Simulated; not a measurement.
# Tb2K2S4, a composed functional: a self-consistent calculation at fixed positions

Program: an electronic-structure code (development build), plane waves with its own PAW datasets. The cell is a crystal's, with a point defect. It was generated, and needn't be a real material. It carries a charge of +1 e.

## Input

Lengths are in Å, energies in eV and positions fractional. Keys for the starting density, mixing and convergence are left out.

```yaml
crystal:
  lattice:
    - [5.890433, 3.645696, 0.211282]
    - [-1.947966, 3.61883, -0.000711]
    - [-1.764905, 1.310488, 7.380005]
  atoms:
    - { symbol: Tb, position: [0.962185, 0.034172, 0.026665] }
    - { symbol: K, position: [0.477633, 0.512248, 0.011711] }
    - { symbol: K, position: [0.244309, 0.247692, 0.517425] }
    - { symbol: Tb, position: [0.749763, 0.753613, 0.514857] }
    - { symbol: S, position: [0.103632, 0.71722, 0.685337] }
    - { symbol: S, position: [0.658567, 0.167376, 0.660046] }
    - { symbol: S, position: [0.389706, 0.79791, 0.326166] }
    - { symbol: S, position: [0.890199, 0.298992, 0.304642] }
kpoints:
  mp_grid: { grid: [3, 5, 3], shift: [0.5, 0.0, 0.5] }
magnetization:
  spin_polarized: false
scf:
  occupations: { method: gaussian, width: 0.0516 }
  lower_state_search: standard
hamiltonian:
  pseudopotentials: { kind: paw }
  xc: { exchange: r2scan, correlation: pbesol }
total_charge: 1
basis:
  ecutwfc: 500
```

## Result

- Free energy: -26668.5375 eV per cell, -3333.5672 eV per atom (its zero depends on the PAW datasets)
- Energy extrapolated to zero smearing: -26668.5292 eV per cell
- Valence electrons: 79
- k-points at the start of the run: 23
- Spin: not polarised

Electrons near each atom are the smooth valence density's integral over a sphere (radii in Å: Tb 1.40, K 1.40, S 1.32). The spheres may overlap, only waves up to 11 Å⁻¹ are summed, and the values aren't ionic charges.

| Atom | Electrons |
|---|---|
| Tb 1 | 16.46 |
| K 2 | 7.82 |
| K 3 | 8.09 |
| Tb 4 | 16.91 |
| S 5 | 5.24 |
| S 6 | 5.51 |
| S 7 | 5.19 |
| S 8 | 5.36 |

Long-wave Fourier components of the smooth valence density, as the integral over the cell of the density times exp(-iG·r), in electrons:

| h k l | d, Å | Re | Im |
|---|---|---|---|
| 0 0 1 | 7.405 | -9.75 | -1.29 |
| 1 0 0 | 6.887 | 10.0 | 12.9 |
| 1 0 -1 | 5.301 | 8.55 | -5.56 |
| 1 0 1 | 4.820 | 6.92 | -6.99 |
| 0 1 0 | 3.957 | 8.65 | 5.38 |
| 0 1 1 | 3.950 | 3.73 | -10.7 |
| 0 0 2 | 3.703 | 27.9 | -9.70 |
| 1 1 0 | 3.561 | 5.65 | 0.45 |
| 1 1 1 | 3.475 | 23.3 | -3.77 |
| 2 0 0 | 3.443 | -0.84 | 7.23 |
| 1 0 -2 | 3.399 | 1.09 | 12.6 |
| 1 -1 -1 | 3.380 | -2.97 | 6.22 |
| 1 -1 0 | 3.314 | 23.6 | 8.27 |
| 2 0 -1 | 3.242 | 21.8 | 13.0 |

This state isn't known to be the ground state. Spin polarisation was switched off, and a magnetic state may lie much lower.
